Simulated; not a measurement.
# Cu2As2Co2, r2SCAN: a self-consistent calculation at fixed positions

Program: an electronic-structure code (development build), plane waves with its own PAW datasets. The cell is a known structure type with other elements put in, then strained and with its atoms displaced. It was generated, and needn't be a real material.

## Input

Lengths are in Å, energies in eV and positions fractional. Keys for the starting density, mixing and convergence are left out.

```yaml
crystal:
  lattice:
    - [3.798602, 0.000549, -0.000189]
    - [0.000549, 3.797588, -0.000614]
    - [-0.000298, -0.000967, 5.98131]
  atoms:
    - { symbol: Cu, position: [0.957937, 0.010552, 0.038301] }
    - { symbol: Cu, position: [0.537262, 0.509122, 0.001472] }
    - { symbol: As, position: [0.564415, 0.043309, 0.73541] }
    - { symbol: As, position: [0.997394, 0.503318, 0.363427] }
    - { symbol: Co, position: [0.518772, 0.026338, 0.268444] }
    - { symbol: Co, position: [0.021879, 0.576635, 0.773708] }
kpoints:
  mp_grid: { grid: [5, 5, 3], shift: [0.0, 0.0, 0.5] }
magnetization:
  spin_polarized: false
scf:
  occupations: { method: gaussian, width: 0.2329 }
  lower_state_search: "off"
hamiltonian:
  pseudopotentials: { kind: paw }
  xc: r2scan
basis:
  ecutwfc: 500
```

## Result

- Free energy: -33251.6775 eV per cell, -5541.9463 eV per atom (its zero depends on the PAW datasets)
- Energy extrapolated to zero smearing: -33251.6008 eV per cell
- Valence electrons: 102
- k-points at the start of the run: 38
- Spin: not polarised

Electrons near each atom are the smooth valence density's integral over a sphere (radii in Å: Cu 1.40, As 1.40, Co 1.39). The spheres may overlap, only waves up to 11 Å⁻¹ are summed, and the values aren't ionic charges.

| Atom | Electrons |
|---|---|
| Cu 1 | 19.08 |
| Cu 2 | 19.00 |
| As 3 | 14.14 |
| As 4 | 13.96 |
| Co 5 | 16.67 |
| Co 6 | 16.79 |

Long-wave Fourier components of the smooth valence density, as its integral over the cell times exp(-iG·r), in electrons:

| h k l | d, Å | Re | Im |
|---|---|---|---|
| 0 0 1 | 5.981 | 25.3 | -1.24 |
| 1 0 0 | 3.799 | 0.78 | 12.3 |
| 0 1 0 | 3.798 | 0.97 | 1.21 |
| 1 0 -1 | 3.207 | -3.37 | 1.51 |
| 0 1 -1 | 3.207 | 7.70 | 10.9 |
| 1 0 1 | 3.207 | -2.79 | 11.3 |
| 0 1 1 | 3.205 | -3.14 | -8.56 |
| 0 0 2 | 2.991 | -8.13 | 7.63 |
| 1 1 0 | 2.686 | -10.8 | 14.9 |
| 1 -1 0 | 2.685 | -14.8 | -1.68 |
| 1 1 -1 | 2.451 | 39.2 | 0.56 |
| 1 1 1 | 2.450 | 23.1 | -2.85 |
| 1 -1 1 | 2.450 | 33.9 | -2.94 |
| 1 -1 -1 | 2.450 | 28.1 | 5.80 |

This state isn't known to be the ground state.
